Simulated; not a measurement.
# Nb2S2C, a composed functional: a self-consistent calculation at fixed positions

Program: an electronic-structure code (development build), plane waves with its own PAW datasets. The cell is strained, with displaced atoms. It was generated, and needn't be a real material.

## Input

Lengths are in Å, energies in eV and positions fractional. Keys for the starting density, mixing and convergence are left out.

```yaml
crystal:
  lattice:
    - [3.21087, -0.025077, 0.041422]
    - [-1.627152, 2.783159, -0.035388]
    - [0.1083, -0.044311, 8.930815]
  atoms:
    - { symbol: Nb, position: [0.323706, 0.593792, 0.147469], spin: 1.0 }
    - { symbol: Nb, position: [0.669184, 0.377826, 0.841855], spin: 1.0 }
    - { symbol: S, position: [0.2504, 0.625261, 0.634932] }
    - { symbol: S, position: [0.65129, 0.339864, 0.341934] }
    - { symbol: C, position: [0.992055, 0.09184, 0.003094] }
kpoints:
  mp_grid: { grid: [6, 6, 2], shift: [0, 0, 0] }
magnetization:
  spin_polarized: true
scf:
  occupations: { method: fermi_dirac }
hamiltonian:
  pseudopotentials: { kind: paw }
  xc: { preset: r2scan0, exx: 0.318 }
basis:
  ecutwfc: 500
```

## Result

- Free energy: -11190.1388 eV per cell, -2238.0278 eV per atom (its zero depends on the PAW datasets)
- Energy extrapolated to zero smearing: -11190.1366 eV per cell
- Valence electrons: 42
- k-points at the start of the run: 40
- Spin: collinear
- Total spin moment of the cell: about 0.1 μB

Electrons near each atom are the smooth valence density's integral over a sphere (radii in Å: Nb 1.40, S 1.32, C 1.06). The spheres may overlap, only waves up to 11 Å⁻¹ are summed, and the values aren't ionic charges. The spin moments are the program's own, from other spheres that don't overlap.

| Atom | Electrons | Spin moment, μB |
|---|---|---|
| Nb 1 | 11.63 | 0.01 |
| Nb 2 | 11.25 | 0.04 |
| S 3 | 5.30 | 0.00 |
| S 4 | 5.40 | 0.00 |
| C 5 | 4.02 | 0.00 |

Long-wave Fourier components of the smooth valence density, as its integral over the cell times exp(-iG·r), in electrons:

| h k l | d, Å | Re | Im |
|---|---|---|---|
| 0 0 1 | 8.928 | 10.8 | -0.10 |
| 0 0 2 | 4.464 | -5.38 | -0.90 |
| 0 0 3 | 2.976 | -5.52 | -0.40 |
| 1 -1 0 | 2.796 | -3.02 | 0.97 |
| 0 1 0 | 2.770 | -10.5 | -2.38 |
| 1 0 0 | 2.759 | -4.77 | -0.46 |
| 1 -1 1 | 2.689 | 8.56 | 0.55 |
| 0 1 -1 | 2.653 | -5.21 | -1.64 |
| 1 -1 -1 | 2.648 | -4.78 | 2.89 |
| 1 0 1 | 2.648 | -5.71 | 0.84 |
| 0 1 1 | 2.638 | 1.35 | -1.26 |
| 1 0 -1 | 2.624 | 4.97 | -0.54 |
| 1 -1 2 | 2.399 | 14.3 | 2.01 |
| 0 1 -2 | 2.364 | -3.30 | -0.98 |

This state isn't known to be the ground state.
